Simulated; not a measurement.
# AgO2Cu, PBEsol with spin-orbit coupling: a self-consistent calculation at fixed positions

Program: an electronic-structure code (development build), plane waves with its own PAW datasets. The cell matches entry 3000420 of the Crystallography Open Database, at 1.036 times its volume per atom.

## Input

Lengths are in Å, energies in eV and positions fractional. Keys for the starting density, mixing and convergence are left out.

```yaml
crystal:
  lattice:
    - [3.074662, 0.0, 0.0]
    - [-1.537331, 2.662737, 0.0]
    - [-1.537331, 0.887576, 6.26918]
  atoms:
    - { symbol: Ag, position: [0.0, 0.0, 0.0] }
    - { symbol: O, position: [0.1112, 0.8888, 0.3336] }
    - { symbol: O, position: [0.8888, 0.1112, 0.6664] }
    - { symbol: Cu, position: [0.5, 0.5, 0.5] }
kpoints:
  mp_grid: { grid: [7, 7, 3], shift: [0.5, 0.5, 0.5] }
magnetization:
  noncollinear: true
  spin_orbit: true
scf:
  occupations: { method: fermi_dirac, width: 0.06 }
hamiltonian:
  pseudopotentials: { kind: paw_fr }
  xc: pbesol
basis:
  ecutwfc: 420
```

## Result

- Free energy: -15231.4608 eV per cell, -3807.8652 eV per atom (its zero depends on the PAW datasets)
- Energy extrapolated to zero smearing: -15231.4377 eV per cell
- Valence electrons: 50
- k-points at the start of the run: 44
- Spin: spinor wavefunctions, with every site's spin moment under 0.01 μB

Electrons near each atom are the smooth valence density's integral over a sphere (radii in Å: Ag 1.40, O 0.95, Cu 1.40). The spheres may overlap, only waves up to 11 Å⁻¹ are summed, and the values aren't ionic charges.

| Atom | Electrons |
|---|---|
| Ag 1 | 18.09 |
| O 2 | 5.54 |
| O 3 | 5.54 |
| Cu 4 | 18.90 |

Long-wave Fourier components of the smooth valence density, as the integral over the cell of the density times exp(-iG·r), in electrons:

| h k l | d, Å | Re | Im |
|---|---|---|---|
| 0 0 1 | 6.269 | -6.18 | 0.00 |
| 0 0 2 | 3.135 | 23.2 | 0.00 |
| 0 1 0 | 2.636 | 3.88 | 0.00 |
| 1 -1 -1 | 2.636 | 3.88 | 0.00 |
| 1 0 0 | 2.636 | 3.88 | 0.00 |
| 0 1 1 | 2.562 | 25.7 | 0.00 |
| 1 0 -1 | 2.562 | 25.7 | 0.00 |
| 1 -1 0 | 2.562 | 25.7 | 0.00 |
| 0 1 -1 | 2.317 | 15.9 | 0.00 |
| 1 0 1 | 2.317 | 15.9 | 0.00 |
| 1 -1 -2 | 2.317 | 15.9 | 0.00 |
| 0 1 2 | 2.173 | -8.87 | 0.00 |
| 1 0 -2 | 2.173 | -8.87 | 0.00 |
| 1 -1 1 | 2.173 | -8.87 | 0.00 |

A later search on this cell and these settings reached a state 6.0 meV per atom lower, so the state above isn't the ground state.
